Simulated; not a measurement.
# Pr2Fe4, PBE: a self-consistent calculation at fixed positions

Program: an electronic-structure code (development build), plane waves with its own PAW datasets. The cell matches entry 1523021 of the Crystallography Open Database, at 1.007 times its volume per atom.

## Input

Lengths are in Å, energies in eV and positions fractional. Keys for the starting density, mixing and convergence are left out.

```yaml
crystal:
  lattice:
    - [0.0, 3.864092, 3.864092]
    - [3.864092, 0.0, 3.864092]
    - [3.864092, 3.864092, 0.0]
  atoms:
    - { symbol: Pr, position: [0.0, 0.0, 0.0] }
    - { symbol: Pr, position: [0.25, 0.25, 0.25] }
    - { symbol: Fe, position: [0.625, 0.625, 0.625] }
    - { symbol: Fe, position: [0.125, 0.625, 0.625] }
    - { symbol: Fe, position: [0.625, 0.625, 0.125] }
    - { symbol: Fe, position: [0.625, 0.125, 0.625] }
kpoints:
  mp_grid: { grid: [4, 4, 4], shift: [0.0, 0.0, 0.0] }
magnetization:
  spin_polarized: false
scf:
  occupations: { method: gaussian, width: 0.155 }
  lower_state_search: "off"
hamiltonian:
  pseudopotentials: { kind: paw }
  xc: pbe
basis:
  ecutwfc: 420
```

## Result

- Free energy: -31787.8249 eV per cell, -5297.9708 eV per atom (its zero depends on the PAW datasets)
- Energy extrapolated to zero smearing: -31787.6422 eV per cell
- Valence electrons: 90
- k-points at the start of the run: 8
- Spin: not polarised

Electrons near each atom are the smooth valence density's integral over a sphere (radii in Å: Pr 1.40, Fe 1.40). The spheres may overlap, only waves up to 11 Å⁻¹ are summed, and the values aren't ionic charges.

| Atom | Electrons |
|---|---|
| Pr 1 | 10.46 |
| Pr 2 | 10.46 |
| Fe 3 | 15.43 |
| Fe 4 | 15.43 |
| Fe 5 | 15.43 |
| Fe 6 | 15.43 |

Long-wave Fourier components of the smooth valence density, as its integral over the cell times exp(-iG·r), in electrons:

| h k l | d, Å | Re | Im |
|---|---|---|---|
| 0 1 0 | 4.462 | -10.7 | 10.7 |
| 1 0 0 | 4.462 | -10.7 | 10.7 |
| 1 1 1 | 4.462 | -10.7 | -10.7 |
| 0 0 1 | 4.462 | -10.7 | 10.7 |
| 1 2 1 | 2.732 | 9.53 | 0.00 |
| 2 1 1 | 2.732 | 9.53 | 0.00 |
| 0 1 -1 | 2.732 | 9.53 | 0.00 |
| 1 0 -1 | 2.732 | 9.53 | 0.00 |
| 1 -1 0 | 2.732 | 9.53 | 0.00 |
| 1 1 2 | 2.732 | 9.53 | 0.00 |
| 0 2 1 | 2.330 | 17.1 | 17.1 |
| 1 2 0 | 2.330 | 17.1 | 17.1 |
| 2 0 1 | 2.330 | 17.1 | 17.1 |
| 2 1 0 | 2.330 | 17.1 | 17.1 |

This state isn't known to be the ground state.
